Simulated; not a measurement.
# Mg4Be12, r2SCAN: a self-consistent calculation at fixed positions

Program: an electronic-structure code (development build), plane waves with its own PAW datasets. The cell is a slab in vacuum. It was generated, and needn't be a real material.

## Input

Lengths are in Å, energies in eV and positions fractional. Keys for the starting density, mixing and convergence are left out.

```yaml
crystal:
  lattice:
    - [3.94774, 0.0, 0.0]
    - [-0.044816, -4.835021, 0.0]
    - [0.0, 0.0, 24.56134184]
  atoms:
    - { symbol: Mg, position: [0.227316, 0.565184, 0.37574606] }
    - { symbol: Mg, position: [0.322934, 0.017833, 0.52511579] }
    - { symbol: Mg, position: [0.796469, 0.972039, 0.44507997] }
    - { symbol: Mg, position: [0.716317, 0.385319, 0.60298059] }
    - { symbol: Be, position: [0.38386, 0.212024, 0.458293] }
    - { symbol: Be, position: [0.376778, 0.74224, 0.64127784] }
    - { symbol: Be, position: [0.654192, 0.733289, 0.3460723] }
    - { symbol: Be, position: [0.774955, 0.17223, 0.52928359] }
    - { symbol: Be, position: [0.281353, 0.940583, 0.40003898] }
    - { symbol: Be, position: [0.249748, 0.431748, 0.54133492] }
    - { symbol: Be, position: [0.683836, 0.326376, 0.36093696] }
    - { symbol: Be, position: [0.769343, 0.717919, 0.52613775] }
    - { symbol: Be, position: [0.289232, 0.768148, 0.46457374] }
    - { symbol: Be, position: [0.205545, 0.204834, 0.6539277] }
    - { symbol: Be, position: [0.826763, 0.463359, 0.43252102] }
    - { symbol: Be, position: [0.852008, 0.904091, 0.60782604] }
kpoints:
  mp_grid: { grid: [5, 4, 1], shift: [0.5, 0.5, 0.0] }
magnetization:
  spin_polarized: false
scf:
  occupations: { method: fermi_dirac }
  lower_state_search: "off"
hamiltonian:
  pseudopotentials: { kind: paw }
  xc: r2scan
efield:
  axis: 3
  dipole_correction: true
basis:
  ecutwfc: 500
```

## Result

- Free energy: -8805.1924 eV per cell, -550.3245 eV per atom (its zero depends on the PAW datasets)
- Energy extrapolated to zero smearing: -8805.1217 eV per cell
- Valence electrons: 64
- k-points at the start of the run: 10
- Spin: not polarised

Electrons near each atom are the smooth valence density's integral over a sphere (radii in Å: Mg 1.40, Be 1.31). The spheres may overlap, only waves up to 11 Å⁻¹ are summed, and the values aren't ionic charges.

| Atom | Electrons |
|---|---|
| Mg 1 | 9.81 |
| Mg 2 | 10.12 |
| Mg 3 | 9.92 |
| Mg 4 | 9.47 |
| Be 5 | 2.53 |
| Be 6 | 1.57 |
| Be 7 | 1.88 |
| Be 8 | 2.47 |
| Be 9 | 2.52 |
| Be 10 | 1.99 |
| Be 11 | 1.96 |
| Be 12 | 2.08 |
| Be 13 | 2.60 |
| Be 14 | 1.48 |
| Be 15 | 2.08 |
| Be 16 | 1.91 |

Long-wave Fourier components of the smooth valence density, as its integral over the cell times exp(-iG·r), in electrons:

| h k l | d, Å | Re | Im |
|---|---|---|---|
| 0 0 1 | 24.561 | -53.4 | -3.28 |
| 0 0 2 | 12.281 | 28.1 | 4.45 |
| 0 0 3 | 8.187 | -2.93 | -2.96 |
| 0 0 4 | 6.140 | -10.7 | 0.09 |
| 0 0 5 | 4.912 | 10.9 | 2.06 |
| 0 1 0 | 4.835 | 2.92 | -0.96 |
| 0 1 1 | 4.744 | 0.61 | 2.20 |
| 0 1 -1 | 4.744 | -12.0 | 0.15 |
| 0 1 2 | 4.499 | 2.61 | -1.48 |
| 0 1 -2 | 4.499 | 21.7 | -1.48 |
| 0 1 3 | 4.163 | -9.45 | -1.98 |
| 0 1 -3 | 4.163 | -26.4 | 4.43 |
| 0 0 6 | 4.094 | -3.61 | -2.14 |
| 1 0 0 | 3.948 | -3.19 | 0.59 |

This state isn't known to be the ground state.
